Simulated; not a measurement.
# Cr4P6I2, r2SCAN: a self-consistent calculation at fixed positions

Program: an electronic-structure code (development build), plane waves with its own PAW datasets. The cell is a known structure type with other elements put in, at an estimated volume. It was generated, and needn't be a real material.

## Input

Lengths are in Å, energies in eV and positions fractional. Keys for the starting density, mixing and convergence are left out.

```yaml
crystal:
  lattice:
    - [3.862448, 4.373661, 0.0]
    - [3.862448, -4.373661, 0.0]
    - [1.198882, 0.0, -6.940814]
  atoms:
    - { symbol: Cr, position: [0.141, 0.859, 0.0] }
    - { symbol: Cr, position: [0.859, 0.141, 0.5] }
    - { symbol: Cr, position: [0.645, 0.355, 0.931] }
    - { symbol: Cr, position: [0.355, 0.645, 0.431] }
    - { symbol: P, position: [0.19, 0.104, 0.676] }
    - { symbol: P, position: [0.104, 0.19, 0.176] }
    - { symbol: P, position: [0.032, 0.452, 0.96] }
    - { symbol: P, position: [0.452, 0.032, 0.46] }
    - { symbol: P, position: [0.432, 0.344, 0.239] }
    - { symbol: P, position: [0.344, 0.432, 0.739] }
    - { symbol: I, position: [0.614, 0.866, 0.94] }
    - { symbol: I, position: [0.866, 0.614, 0.44] }
kpoints:
  mp_grid: { grid: [3, 3, 3], shift: [0.0, 0.0, 0.0] }
magnetization:
  spin_polarized: false
scf:
  occupations: { method: gaussian, width: 0.0761 }
  lower_state_search: "off"
hamiltonian:
  pseudopotentials: { kind: paw }
  xc: r2scan
basis:
  ecutwfc: 500
```

## Result

- Free energy: -33135.0892 eV per cell, -2761.2574 eV per atom (its zero depends on the PAW datasets)
- Energy extrapolated to zero smearing: -33135.0547 eV per cell
- Valence electrons: 120
- k-points at the start of the run: 10
- Spin: not polarised

Electrons near each atom are the smooth valence density's integral over a sphere (radii in Å: Cr 1.40, P 1.39, I 1.40). The spheres may overlap, only waves up to 11 Å⁻¹ are summed, and the values aren't ionic charges.

| Atom | Electrons |
|---|---|
| Cr 1 | 13.16 |
| Cr 2 | 13.16 |
| Cr 3 | 13.35 |
| Cr 4 | 13.35 |
| P 5 | 4.96 |
| P 6 | 4.96 |
| P 7 | 4.93 |
| P 8 | 4.93 |
| P 9 | 4.93 |
| P 10 | 4.93 |
| I 11 | 15.10 |
| I 12 | 15.10 |

Long-wave Fourier components of the smooth valence density, as its integral over the cell times exp(-iG·r), in electrons:

| h k l | d, Å | Re | Im |
|---|---|---|---|
| 0 1 0 | 5.742 | -1.86 | 7.82 |
| 1 0 0 | 5.742 | -1.86 | 7.82 |
| 0 1 1 | 4.733 | 16.0 | 7.05 |
| 1 0 1 | 4.733 | -16.0 | -7.05 |
| 1 -1 0 | 4.374 | -5.40 | 0.00 |
| 0 1 -1 | 4.169 | 5.73 | -3.74 |
| 1 0 -1 | 4.169 | -5.73 | 3.74 |
| 1 1 0 | 3.806 | 13.3 | -3.52 |
| 1 -1 1 | 3.700 | -0.99 | -14.1 |
| 1 -1 -1 | 3.700 | 0.99 | -14.1 |
| 0 0 2 | 3.470 | 46.8 | 28.8 |
| 0 1 2 | 3.155 | -7.02 | 3.06 |
| 1 0 2 | 3.155 | -7.02 | 3.06 |
| 0 2 0 | 2.871 | -5.21 | 0.38 |

This state isn't known to be the ground state.
